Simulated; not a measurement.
# P2O7Ag2, PBE with spin-orbit coupling: a self-consistent calculation at fixed positions

Program: an electronic-structure code (development build), plane waves with its own PAW datasets. The cell is a known structure type with other elements put in, at an estimated volume. It was generated, and needn't be a real material.

## Input

Lengths are in Å, energies in eV and positions fractional. Keys for the starting density, mixing and convergence are left out.

```yaml
crystal:
  lattice:
    - [3.594153, 4.273815, 0.0]
    - [3.594153, -4.273815, 0.0]
    - [1.556715, 0.0, -4.559768]
  atoms:
    - { symbol: P, position: [0.1998, 0.1998, 0.0883] }
    - { symbol: P, position: [0.8002, 0.8002, 0.9117] }
    - { symbol: O, position: [0.0, 0.0, 0.0] }
    - { symbol: O, position: [0.3568, 0.0502, 0.2708] }
    - { symbol: O, position: [0.9498, 0.6432, 0.7292] }
    - { symbol: O, position: [0.6432, 0.9498, 0.7292] }
    - { symbol: O, position: [0.0502, 0.3568, 0.2708] }
    - { symbol: O, position: [0.3759, 0.3759, 0.7839] }
    - { symbol: O, position: [0.6241, 0.6241, 0.2161] }
    - { symbol: Ag, position: [0.3122, 0.6878, 0.5] }
    - { symbol: Ag, position: [0.6878, 0.3122, 0.5] }
kpoints:
  mp_grid: { grid: [4, 4, 4], shift: [0.0, 0.0, 0.5] }
magnetization:
  noncollinear: true
  spin_orbit: true
scf:
  occupations: { method: fermi_dirac, width: 0.0102 }
hamiltonian:
  pseudopotentials: { kind: paw_fr }
  xc: pbe
basis:
  ecutwfc: 420
```

## Result

- Free energy: -20666.3184 eV per cell, -1878.7562 eV per atom (its zero depends on the PAW datasets)
- Energy extrapolated to zero smearing: -20666.3160 eV per cell
- Valence electrons: 90
- k-points at the start of the run: 20
- Spin: spinor wavefunctions, with every site's spin moment under 0.01 μB

Electrons near each atom are the smooth valence density's integral over a sphere (radii in Å: P 1.39, O 0.95, Ag 1.40). The spheres may overlap, only waves up to 11 Å⁻¹ are summed, and the values aren't ionic charges.

| Atom | Electrons |
|---|---|
| P 1 | 8.52 |
| P 2 | 8.52 |
| O 3 | 5.98 |
| O 4 | 5.81 |
| O 5 | 5.81 |
| O 6 | 5.81 |
| O 7 | 5.81 |
| O 8 | 5.82 |
| O 9 | 5.82 |
| Ag 10 | 18.21 |
| Ag 11 | 18.21 |

Long-wave Fourier components of the smooth valence density, as its integral over the cell times exp(-iG·r), in electrons:

| h k l | d, Å | Re | Im |
|---|---|---|---|
| 0 1 0 | 5.323 | -9.12 | 0.00 |
| 1 0 0 | 5.323 | -9.12 | 0.00 |
| 0 0 1 | 4.560 | -21.5 | 0.00 |
| 1 -1 0 | 4.274 | -7.93 | 0.00 |
| 0 1 1 | 3.998 | 9.00 | 0.00 |
| 1 0 1 | 3.998 | 9.00 | 0.00 |
| 1 1 0 | 3.401 | 12.9 | 0.00 |
| 1 1 1 | 3.281 | -42.7 | 0.00 |
| 1 -1 1 | 3.118 | 28.3 | 0.00 |
| 1 -1 -1 | 3.118 | 28.3 | 0.00 |
| 0 1 -1 | 3.098 | 18.6 | 0.00 |
| 1 0 -1 | 3.098 | 18.6 | 0.00 |
| 0 2 0 | 2.661 | -9.17 | 0.00 |
| 2 0 0 | 2.661 | -9.17 | 0.00 |

A later search on this cell and these settings reached a state 3.5 meV per atom lower, so the state above isn't the ground state.
